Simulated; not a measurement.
# SbCl6Rb2, a composed functional: a self-consistent calculation at fixed positions

Program: an electronic-structure code (development build), plane waves with its own PAW datasets. The cell is a slab in vacuum. It was generated, and needn't be a real material.

## Input

Lengths are in Å, energies in eV and positions fractional. Keys for the starting density, mixing and convergence are left out.

```yaml
crystal:
  lattice:
    - [6.930469, 0.0, 0.0]
    - [3.348614, 5.927219, 0.0]
    - [0.0, 0.0, 21.62813449]
  atoms:
    - { symbol: Sb, position: [0.30825, 0.259707, 0.60699338] }
    - { symbol: Cl, position: [0.258856, 0.778555, 0.40189228] }
    - { symbol: Cl, position: [0.466099, 0.46318, 0.54546365] }
    - { symbol: Cl, position: [0.967164, 0.480031, 0.54099899] }
    - { symbol: Cl, position: [0.789451, 0.840791, 0.39300662] }
    - { symbol: Cl, position: [0.757842, 0.325716, 0.40358408] }
    - { symbol: Cl, position: [0.475553, 0.964984, 0.54177166] }
    - { symbol: Rb, position: [0.30491, 0.293908, 0.4022047] }
    - { symbol: Rb, position: [0.008012, 0.954998, 0.53739366] }
kpoints:
  mp_grid: { grid: [3, 3, 1], shift: [0.0, 0.5, 0.0] }
magnetization:
  spin_polarized: false
scf:
  occupations: { method: gaussian, width: 0.121 }
  lower_state_search: "off"
hamiltonian:
  pseudopotentials: { kind: paw }
  xc: { exchange: r2scan, correlation: pbesol }
efield:
  axis: 3
  dipole_correction: true
basis:
  ecutwfc: 500
```

## Result

- Free energy: -19605.6619 eV per cell, -2178.4069 eV per atom (its zero depends on the PAW datasets)
- Energy extrapolated to zero smearing: -19605.6145 eV per cell
- Valence electrons: 75
- k-points at the start of the run: 5
- Spin: not polarised

Electrons near each atom are the smooth valence density's integral over a sphere (radii in Å: Sb 1.40, Cl 1.28, Rb 1.40). The spheres may overlap, only waves up to 11 Å⁻¹ are summed, and the values aren't ionic charges.

| Atom | Electrons |
|---|---|
| Sb 1 | 13.00 |
| Cl 2 | 6.08 |
| Cl 3 | 6.18 |
| Cl 4 | 6.18 |
| Cl 5 | 6.04 |
| Cl 6 | 6.06 |
| Cl 7 | 6.29 |
| Rb 8 | 7.46 |
| Rb 9 | 7.46 |

Long-wave Fourier components of the smooth valence density, as its integral over the cell times exp(-iG·r), in electrons:

| h k l | d, Å | Re | Im |
|---|---|---|---|
| 0 0 1 | 21.628 | -64.1 | -0.83 |
| 0 0 2 | 10.814 | 36.6 | -0.56 |
| 0 0 3 | 7.209 | -4.98 | 5.04 |
| 1 0 0 | 6.034 | -4.27 | -13.8 |
| 1 1 0 | 5.931 | -8.98 | 9.25 |
| 0 1 0 | 5.927 | -0.40 | -12.5 |
| 1 0 1 | 5.812 | 10.5 | 8.71 |
| 1 0 -1 | 5.812 | -4.38 | 13.5 |
| 1 1 1 | 5.720 | 5.83 | -14.5 |
| 1 1 -1 | 5.720 | 7.28 | 0.21 |
| 0 1 1 | 5.716 | 7.47 | 9.12 |
| 0 1 -1 | 5.716 | -7.00 | 10.3 |
| 0 0 4 | 5.407 | -18.2 | -11.5 |
| 1 0 2 | 5.269 | -11.2 | -0.85 |

This state isn't known to be the ground state.
